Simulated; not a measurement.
# Ba2Pr2Ru2Se6, PBE: a self-consistent calculation at fixed positions

Program: an electronic-structure code (development build), plane waves with its own PAW datasets. The cell is disordered. It was generated, and needn't be a real material.

## Input

Lengths are in Å, energies in eV and positions fractional. Keys for the starting density, mixing and convergence are left out.

```yaml
crystal:
  lattice:
    - [7.777656, 0.054212, -0.978788]
    - [-0.744439, 6.869678, 0.791093]
    - [1.134892, 0.728305, 6.347181]
  atoms:
    - { symbol: Ba, position: [0.515292, 0.028748, 0.410847] }
    - { symbol: Ba, position: [0.107879, 0.55693, 0.858261] }
    - { symbol: Pr, position: [0.94619, 0.082263, 0.615345] }
    - { symbol: Pr, position: [0.684249, 0.532323, 0.140432] }
    - { symbol: Ru, position: [0.612095, 0.18335, 0.878034] }
    - { symbol: Ru, position: [0.238045, 0.088156, 0.957877] }
    - { symbol: Se, position: [0.462555, 0.808491, 0.884522] }
    - { symbol: Se, position: [0.916673, 0.683667, 0.451136] }
    - { symbol: Se, position: [0.277085, 0.708037, 0.240471] }
    - { symbol: Se, position: [0.23088, 0.309059, 0.274571] }
    - { symbol: Se, position: [0.86143, 0.033116, 0.130895] }
    - { symbol: Se, position: [0.599953, 0.558452, 0.643295] }
kpoints:
  mp_grid: { grid: [3, 3, 3], shift: [0.0, 0.5, 0.5] }
magnetization:
  spin_polarized: false
scf:
  occupations: { method: fermi_dirac }
  lower_state_search: "off"
hamiltonian:
  pseudopotentials: { kind: paw }
  xc: pbe
basis:
  ecutwfc: 420
```

## Result

- Free energy: -70343.7782 eV per cell, -5861.9815 eV per atom (its zero depends on the PAW datasets)
- Energy extrapolated to zero smearing: -70343.1300 eV per cell
- Valence electrons: 174
- k-points at the start of the run: 14
- Spin: not polarised

Electrons near each atom are the smooth valence density's integral over a sphere (radii in Å: Ba 1.40, Pr 1.40, Ru 1.40, Se 1.40). The spheres may overlap, only waves up to 11 Å⁻¹ are summed, and the values aren't ionic charges.

| Atom | Electrons |
|---|---|
| Ba 1 | 7.43 |
| Ba 2 | 7.41 |
| Pr 3 | 10.36 |
| Pr 4 | 10.38 |
| Ru 5 | 14.83 |
| Ru 6 | 14.69 |
| Se 7 | 15.04 |
| Se 8 | 14.98 |
| Se 9 | 14.95 |
| Se 10 | 14.97 |
| Se 11 | 14.91 |
| Se 12 | 14.88 |

Long-wave Fourier components of the smooth valence density, as its integral over the cell times exp(-iG·r), in electrons:

| h k l | d, Å | Re | Im |
|---|---|---|---|
| 1 0 0 | 7.765 | -10.7 | -1.12 |
| 0 1 0 | 6.755 | 8.23 | 7.20 |
| 0 0 1 | 6.334 | 17.6 | -8.60 |
| 1 -1 0 | 5.451 | 7.74 | 2.96 |
| 0 1 1 | 5.200 | 22.9 | -8.85 |
| 1 0 1 | 5.106 | -31.4 | -29.9 |
| 1 1 0 | 4.803 | 4.85 | -6.06 |
| 1 0 -1 | 4.732 | 0.82 | 6.13 |
| 1 -1 -1 | 4.391 | -20.7 | 15.6 |
| 1 1 1 | 4.254 | 25.4 | -4.12 |
| 0 1 -1 | 4.199 | 18.8 | -16.6 |
| 1 -1 1 | 3.913 | -5.95 | 2.75 |
| 2 0 0 | 3.883 | -7.77 | -1.92 |
| 2 -1 0 | 3.567 | 28.1 | 8.75 |

This state isn't known to be the ground state.
